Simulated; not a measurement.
# Co2Ce2Ge6, PBE: a self-consistent calculation at fixed positions

Program: an electronic-structure code (development build), plane waves with its own PAW datasets. The cell matches entry 1527922 of the Crystallography Open Database, at 0.990 times its volume per atom.

## Input

Lengths are in Å, energies in eV and positions fractional. Keys for the starting density, mixing and convergence are left out.

```yaml
crystal:
  lattice:
    - [-2.15239074, 2.15239074, 4.89849289]
    - [4.30478148, -4.30478148, 9.79698579]
    - [2.15239074, 2.15239074, -4.89849289]
  atoms:
    - { symbol: Co, position: [0.0, 0.0, 0.0], spin: 0.69 }
    - { symbol: Co, position: [0.0, 0.5, 0.0], spin: -0.69 }
    - { symbol: Ce, position: [0.3344, 0.1672, 0.0], spin: 3.35 }
    - { symbol: Ce, position: [0.3344, 0.6672, 0.0], spin: -3.35 }
    - { symbol: Ge, position: [0.7707, 0.38535, 0.0] }
    - { symbol: Ge, position: [0.7707, 0.88535, 0.0] }
    - { symbol: Ge, position: [0.5985, 0.04925, 0.5] }
    - { symbol: Ge, position: [0.5985, 0.54925, 0.5] }
    - { symbol: Ge, position: [0.0985, 0.29925, 0.5] }
    - { symbol: Ge, position: [0.0985, 0.79925, 0.5] }
kpoints:
  mp_grid: { grid: [5, 3, 6], shift: [0.0, 0.0, 0.0] }
magnetization:
  spin_polarized: true
scf:
  occupations: { method: cold, width: 0.1926 }
  lower_state_search: "off"
hamiltonian:
  pseudopotentials: { kind: paw }
  xc: pbe
basis:
  ecutwfc: 420
```

## Result

- Free energy: -49179.0960 eV per cell, -4917.9096 eV per atom (its zero depends on the PAW datasets)
- Valence electrons: 142
- Spin: collinear
- Total spin moment of the cell: about 0.0 μB

Electrons near each atom are the smooth valence density's integral over a sphere (radii in Å: Co 1.39, Ce 1.40, Ge 1.40). The spheres may overlap, only waves up to 11 Å⁻¹ are summed, and the values aren't ionic charges. The spin moments are the program's own, from other spheres that don't overlap.

| Atom | Electrons | Spin moment, μB |
|---|---|---|
| Co 1 | 17.08 | -0.01 |
| Co 2 | 17.08 | 0.01 |
| Ce 3 | 9.37 | 0.47 |
| Ce 4 | 9.37 | -0.47 |
| Ge 5 | 13.16 | 0.00 |
| Ge 6 | 13.16 | 0.00 |
| Ge 7 | 13.06 | 0.00 |
| Ge 8 | 13.06 | 0.00 |
| Ge 9 | 13.06 | 0.00 |
| Ge 10 | 13.06 | 0.00 |

Long-wave Fourier components of the smooth valence density, as its integral over the cell times exp(-iG·r), in electrons:

| h k l | d, Å | Re | Im |
|---|---|---|---|
| 1 2 -1 | 4.899 | 14.8 | -24.8 |
| 0 2 0 | 3.941 | 24.7 | 10.5 |
| 0 2 -1 | 3.941 | 24.7 | 10.5 |
| 1 0 0 | 3.941 | 24.7 | 10.5 |
| 1 0 -1 | 3.941 | 24.7 | 10.5 |
| 0 0 1 | 3.044 | 15.2 | 0.00 |
| 1 -2 0 | 3.044 | 15.2 | 0.00 |
| 1 4 -1 | 2.602 | 23.4 | -16.5 |
| 1 4 -2 | 2.602 | 23.4 | -16.5 |
| 2 2 -1 | 2.602 | 23.4 | -16.5 |
| 2 2 -2 | 2.602 | 23.4 | -16.5 |
| 0 4 -1 | 2.585 | -8.72 | 43.7 |
| 1 2 0 | 2.585 | -8.72 | 43.7 |
| 1 2 -2 | 2.585 | -8.72 | 43.7 |

This state isn't known to be the ground state. An open f shell has many self-consistent states, and a run often ends in a higher one.
